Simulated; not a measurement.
# BCaF4Li2, Hartree-Fock: a self-consistent calculation at fixed positions

Program: an electronic-structure code (development build), plane waves with its own PAW datasets. The cell is a known structure type with other elements put in, at an estimated volume. It was generated, and needn't be a real material.

## Input

Lengths are in Å, energies in eV and positions fractional. Keys for the starting density, mixing and convergence are left out.

```yaml
crystal:
  lattice:
    - [-2.5846, 2.5846, 3.32152]
    - [2.5846, -2.5846, 3.32152]
    - [2.5846, 2.5846, -3.32152]
  atoms:
    - { symbol: B, position: [0.0, 0.0, 0.0] }
    - { symbol: Ca, position: [0.5, 0.5, 0.0] }
    - { symbol: F, position: [0.331, 0.331, 0.378] }
    - { symbol: F, position: [0.669, 0.047, 0.0] }
    - { symbol: F, position: [0.953, 0.953, 0.622] }
    - { symbol: F, position: [0.047, 0.669, 0.0] }
    - { symbol: Li, position: [0.75, 0.25, 0.5] }
    - { symbol: Li, position: [0.25, 0.75, 0.5] }
kpoints:
  mp_grid: { grid: [3, 3, 3], shift: [0, 0, 0] }
magnetization:
  spin_polarized: false
scf:
  occupations: { method: methfessel_paxton, width: 0.1952 }
hamiltonian:
  pseudopotentials: { kind: paw }
  xc: hf
basis:
  ecutwfc: 420
```

## Result

The hybrid ran on the mesh above. Its free energy and density were then corrected to a 5×5×5 mesh, by adding the change that a PBE run showed between the two meshes.

- Free energy: -5552.3339 eV per cell, -694.0417 eV per atom (its zero depends on the PAW datasets)
- Valence electrons: 47
- k-points at the start of the run: 6
- Spin: not polarised

Electrons near each atom are the smooth valence density's integral over a sphere (radii in Å: B 1.15, Ca 1.40, F 0.96, Li 1.40). The spheres may overlap, only waves up to 11 Å⁻¹ are summed, and the values aren't ionic charges.

| Atom | Electrons |
|---|---|
| B 1 | 2.89 |
| Ca 2 | 8.37 |
| F 3 | 6.88 |
| F 4 | 6.88 |
| F 5 | 6.88 |
| F 6 | 6.88 |
| Li 7 | 3.27 |
| Li 8 | 3.27 |

Long-wave Fourier components of the smooth valence density, as its integral over the cell times exp(-iG·r), in electrons:

| h k l | d, Å | Re | Im |
|---|---|---|---|
| 0 1 0 | 4.080 | 0.62 | 0.00 |
| 0 1 -1 | 4.080 | 0.62 | 0.00 |
| 1 0 0 | 4.080 | 0.62 | 0.00 |
| 1 0 -1 | 4.080 | 0.62 | 0.00 |
| 0 0 1 | 3.655 | 6.98 | 0.00 |
| 1 -1 0 | 3.655 | 6.98 | 0.00 |
| 1 1 -1 | 3.321 | -1.35 | 0.00 |
| 1 -1 1 | 2.585 | -5.48 | 0.00 |
| 1 -1 -1 | 2.585 | -5.48 | 0.00 |
| 0 2 -1 | 2.458 | 8.04 | -16.4 |
| 1 1 0 | 2.458 | 8.04 | 16.4 |
| 1 1 -2 | 2.458 | 8.04 | 16.4 |
| 2 0 -1 | 2.458 | 8.04 | -16.4 |
| 0 1 1 | 2.183 | -6.55 | 8.85 |

This state isn't known to be the ground state.
